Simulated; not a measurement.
# Ni4I8, PBE: a self-consistent calculation at fixed positions

Program: an electronic-structure code (development build), plane waves with its own PAW datasets. The cell is strained, with displaced atoms. It was generated, and needn't be a real material.

## Input

Lengths are in Å, energies in eV and positions fractional. Keys for the starting density, mixing and convergence are left out.

```yaml
crystal:
  lattice:
    - [5.748383, 3.319677, -0.000599]
    - [-3.831297, 6.637695, -0.00024]
    - [1.915726, 1.106094, 6.438134]
  atoms:
    - { symbol: Ni, position: [0.990099, 0.989714, 0.984593] }
    - { symbol: Ni, position: [0.004088, 0.513719, 0.013985] }
    - { symbol: Ni, position: [0.514264, 0.274837, 0.988338] }
    - { symbol: Ni, position: [0.474756, 0.778074, 0.02788] }
    - { symbol: I, position: [0.2767, 0.257699, 0.746978] }
    - { symbol: I, position: [0.289752, 0.734153, 0.758997] }
    - { symbol: I, position: [0.756147, 0.999707, 0.732626] }
    - { symbol: I, position: [0.768582, 0.503008, 0.781743] }
    - { symbol: I, position: [0.313931, 0.031157, 0.27521] }
    - { symbol: I, position: [0.230484, 0.476489, 0.221171] }
    - { symbol: I, position: [0.726284, 0.255647, 0.231263] }
    - { symbol: I, position: [0.744766, 0.779295, 0.219362] }
kpoints:
  mp_grid: { grid: [3, 3, 3], shift: [0.5, 0.5, 0.0] }
magnetization:
  spin_polarized: false
scf:
  occupations: { method: fermi_dirac }
  lower_state_search: "off"
hamiltonian:
  pseudopotentials: { kind: paw }
  xc: pbe
basis:
  ecutwfc: 420
```

## Result

- Free energy: -83461.0905 eV per cell, -6955.0909 eV per atom (its zero depends on the PAW datasets)
- Energy extrapolated to zero smearing: -83460.8323 eV per cell
- Valence electrons: 208
- k-points at the start of the run: 14
- Spin: not polarised

Electrons near each atom are the smooth valence density's integral over a sphere (radii in Å: Ni 1.38, I 1.40). The spheres may overlap, only waves up to 11 Å⁻¹ are summed, and the values aren't ionic charges.

| Atom | Electrons |
|---|---|
| Ni 1 | 17.33 |
| Ni 2 | 17.61 |
| Ni 3 | 17.68 |
| Ni 4 | 17.51 |
| I 5 | 15.07 |
| I 6 | 15.10 |
| I 7 | 15.07 |
| I 8 | 15.13 |
| I 9 | 15.09 |
| I 10 | 15.16 |
| I 11 | 15.10 |
| I 12 | 15.15 |

Long-wave Fourier components of the smooth valence density, as its integral over the cell times exp(-iG·r), in electrons:

| h k l | d, Å | Re | Im |
|---|---|---|---|
| 0 1 0 | 7.664 | 0.28 | -2.76 |
| 0 0 1 | 6.438 | 73.4 | -1.05 |
| 1 0 0 | 6.278 | -10.2 | 1.15 |
| 1 0 1 | 5.470 | 1.52 | 8.50 |
| 0 1 -1 | 4.930 | -6.87 | 5.70 |
| 0 1 1 | 4.929 | -9.35 | 2.83 |
| 1 1 0 | 4.857 | -8.80 | 9.76 |
| 1 -1 0 | 4.856 | -6.74 | 1.97 |
| 1 1 1 | 4.453 | 3.69 | 16.3 |
| 1 -1 1 | 4.452 | -2.78 | 5.31 |
| 1 0 -1 | 3.905 | 1.06 | -0.35 |
| 0 2 0 | 3.832 | 1.05 | 11.6 |
| 1 1 -1 | 3.480 | 3.54 | -7.52 |
| 1 -1 -1 | 3.479 | -4.71 | -6.84 |

This state isn't known to be the ground state.
